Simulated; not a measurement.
# N4Sb2Th4, revPBE: a self-consistent calculation at fixed positions

Program: an electronic-structure code (development build), plane waves with its own PAW datasets. The cell is strained, with displaced atoms. It was generated, and needn't be a real material.

## Input

Lengths are in Å, energies in eV and positions fractional. Keys for the starting density, mixing and convergence are left out.

```yaml
crystal:
  lattice:
    - [-1.995175, 2.034241, 6.787006]
    - [4.035921, -0.002388, 0.01431]
    - [-0.004776, 8.103199, 0.00865]
  atoms:
    - { symbol: "N", position: [0.490041, 0.740393, 0.867667] }
    - { symbol: "N", position: [0.490286, 0.720403, 0.384246] }
    - { symbol: "N", position: [0.488863, 0.250913, 0.619084] }
    - { symbol: "N", position: [0.528329, 0.300641, 0.109029] }
    - { symbol: Sb, position: [0.013522, 0.98482, 0.990841] }
    - { symbol: Sb, position: [0.995241, 0.990877, 0.510593] }
    - { symbol: Th, position: [0.682206, 0.322804, 0.323358] }
    - { symbol: Th, position: [0.689698, 0.338819, 0.822383] }
    - { symbol: Th, position: [0.314475, 0.667581, 0.172552] }
    - { symbol: Th, position: [0.305875, 0.661771, 0.658684] }
kpoints:
  mp_grid: { grid: [3, 5, 3], shift: [0.5, 0.5, 0.0] }
magnetization:
  spin_polarized: false
scf:
  occupations: { method: fermi_dirac }
  lower_state_search: "off"
hamiltonian:
  pseudopotentials: { kind: paw }
  xc: revpbe
basis:
  ecutwfc: 420
```

## Result

- Free energy: -67522.0014 eV per cell, -6752.2001 eV per atom (its zero depends on the PAW datasets)
- Energy extrapolated to zero smearing: -67521.9080 eV per cell
- Valence electrons: 98
- k-points at the start of the run: 23
- Spin: not polarised

Electrons near each atom are the smooth valence density's integral over a sphere (radii in Å: N 1.02, Sb 1.40, Th 1.40). The spheres may overlap, only waves up to 11 Å⁻¹ are summed, and the values aren't ionic charges.

| Atom | Electrons |
|---|---|
| N 1 | 4.86 |
| N 2 | 4.98 |
| N 3 | 4.90 |
| N 4 | 4.94 |
| Sb 5 | 13.10 |
| Sb 6 | 13.14 |
| Th 7 | 8.66 |
| Th 8 | 8.64 |
| Th 9 | 8.58 |
| Th 10 | 8.73 |

Long-wave Fourier components of the smooth valence density, as its integral over the cell times exp(-iG·r), in electrons:

| h k l | d, Å | Re | Im |
|---|---|---|---|
| 0 0 1 | 7.761 | -0.96 | 1.93 |
| 1 0 0 | 6.792 | -6.68 | -0.99 |
| 1 0 1 | 6.045 | 0.84 | 1.98 |
| 1 0 -1 | 4.508 | -0.21 | -1.39 |
| 1 0 2 | 3.885 | 8.10 | -1.96 |
| 0 0 2 | 3.880 | 9.80 | -1.06 |
| 0 1 0 | 3.876 | 7.51 | 1.63 |
| 1 -1 0 | 3.861 | 8.46 | -2.18 |
| 0 1 1 | 3.583 | -0.56 | 1.86 |
| 1 -1 1 | 3.580 | 0.48 | -1.31 |
| 2 0 1 | 3.503 | -1.14 | -2.39 |
| 2 0 0 | 3.396 | 20.9 | -1.27 |
| 0 1 -1 | 3.363 | -0.40 | -1.86 |
| 1 -1 -1 | 3.346 | -0.29 | -3.12 |

This state isn't known to be the ground state.
